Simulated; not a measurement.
# NdP, r2SCAN: a self-consistent calculation at fixed positions

Program: an electronic-structure code (development build), plane waves with its own PAW datasets. The cell is a known structure type with other elements put in, then strained and with its atoms displaced. It was generated, and needn't be a real material.

## Input

Lengths are in Å, energies in eV and positions fractional. Keys for the starting density, mixing and convergence are left out.

```yaml
crystal:
  lattice:
    - [-0.090888, 2.879841, 2.748851]
    - [2.721383, -0.091186, 2.749149]
    - [2.738263, 2.897019, -0.108066]
  atoms:
    - { symbol: Nd, position: [0.95106, 0.021212, 0.99014] }
    - { symbol: P, position: [0.473943, 0.522487, 0.503966] }
kpoints:
  mp_grid: { grid: [5, 6, 5], shift: [0.0, 0.5, 0.5] }
magnetization:
  spin_polarized: false
scf:
  occupations: { method: fermi_dirac }
  lower_state_search: standard
hamiltonian:
  pseudopotentials: { kind: paw }
  xc: r2scan
basis:
  ecutwfc: 500
```

## Result

- Free energy: -8104.9119 eV per cell, -4052.4560 eV per atom (its zero depends on the PAW datasets)
- Energy extrapolated to zero smearing: -8104.7426 eV per cell
- Valence electrons: 19
- k-points at the start of the run: 75
- Spin: not polarised

Electrons near each atom are the smooth valence density's integral over a sphere (radii in Å: Nd 1.40, P 1.39). The spheres may overlap, only waves up to 11 Å⁻¹ are summed, and the values aren't ionic charges.

| Atom | Electrons |
|---|---|
| Nd 1 | 11.57 |
| P 2 | 4.72 |

Long-wave Fourier components of the smooth valence density, as the integral over the cell of the density times exp(-iG·r), in electrons:

| h k l | d, Å | Re | Im |
|---|---|---|---|
| 0 0 1 | 3.328 | 5.05 | 0.52 |
| 1 0 0 | 3.303 | 4.72 | 1.85 |
| 0 1 0 | 3.297 | 4.98 | -0.65 |
| 1 1 1 | 3.162 | 4.67 | 1.64 |
| 1 0 1 | 2.932 | 7.65 | 2.51 |
| 1 1 0 | 2.800 | 7.39 | 1.05 |
| 0 1 1 | 2.773 | 7.30 | -0.68 |
| 0 1 -1 | 2.065 | 3.69 | -0.70 |
| 1 -1 0 | 2.042 | 3.30 | 1.51 |
| 1 0 -1 | 2.010 | 3.32 | 0.82 |
| 1 1 2 | 1.988 | 3.21 | 0.90 |
| 2 1 1 | 1.987 | 2.90 | 1.63 |
| 1 2 1 | 1.933 | 3.01 | 0.26 |
| 1 -1 1 | 1.777 | 1.97 | 1.07 |

This state isn't known to be the ground state. Spin polarisation was switched off, and a magnetic state may lie much lower.
